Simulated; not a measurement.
# CdAgF3, r2SCAN: a self-consistent calculation at fixed positions

Program: an electronic-structure code (development build), plane waves with its own PAW datasets. The cell is a known structure type with other elements put in, then strained and with its atoms displaced. It was generated, and needn't be a real material.

## Input

Lengths are in Å, energies in eV and positions fractional. Keys for the starting density, mixing and convergence are left out.

```yaml
crystal:
  lattice:
    - [4.133525, 0.119365, 0.030145]
    - [0.119365, 4.120823, -0.017641]
    - [0.030145, -0.017641, 3.895088]
  atoms:
    - { symbol: Cd, position: [0.506915, 0.532969, 0.510191] }
    - { symbol: Ag, position: [0.954833, 0.981651, 0.001618] }
    - { symbol: F, position: [0.502308, 0.471254, 0.983456] }
    - { symbol: F, position: [0.008241, 0.571433, 0.570455] }
    - { symbol: F, position: [0.475369, 0.967471, 0.501217] }
kpoints:
  mp_grid: { grid: [4, 5, 5], shift: [0.5, 0.5, 0.0] }
magnetization:
  spin_polarized: false
scf:
  occupations: { method: fermi_dirac }
  lower_state_search: "off"
hamiltonian:
  pseudopotentials: { kind: paw }
  xc: r2scan
basis:
  ecutwfc: 500
```

## Result

- Free energy: -18299.3592 eV per cell, -3659.8718 eV per atom (its zero depends on the PAW datasets)
- Energy extrapolated to zero smearing: -18299.3587 eV per cell
- Valence electrons: 60
- k-points at the start of the run: 50
- Spin: not polarised

Electrons near each atom are the smooth valence density's integral over a sphere (radii in Å: Cd 1.40, Ag 1.40, F 0.96). The spheres may overlap, only waves up to 11 Å⁻¹ are summed, and the values aren't ionic charges.

| Atom | Electrons |
|---|---|
| Cd 1 | 19.82 |
| Ag 2 | 17.72 |
| F 3 | 6.85 |
| F 4 | 6.78 |
| F 5 | 6.86 |

Long-wave Fourier components of the smooth valence density, as its integral over the cell times exp(-iG·r), in electrons:

| h k l | d, Å | Re | Im |
|---|---|---|---|
| 1 0 0 | 4.128 | -7.58 | 3.71 |
| 0 1 0 | 4.115 | -6.22 | 7.81 |
| 0 0 1 | 3.895 | -6.37 | 4.15 |
| 1 1 0 | 3.003 | 20.2 | 3.24 |
| 1 0 1 | 2.855 | 20.0 | 4.79 |
| 0 1 -1 | 2.842 | 19.8 | -1.90 |
| 1 -1 0 | 2.834 | 19.8 | 1.27 |
| 0 1 1 | 2.816 | 17.6 | -8.85 |
| 1 0 -1 | 2.811 | 19.6 | 3.21 |
| 1 1 1 | 2.383 | 10.8 | 6.51 |
| 1 1 -1 | 2.373 | 12.3 | 7.97 |
| 1 -1 1 | 2.310 | 12.9 | -0.38 |
| 1 -1 -1 | 2.273 | 11.2 | 1.23 |
| 2 0 0 | 2.064 | 29.5 | 4.63 |

This state isn't known to be the ground state.
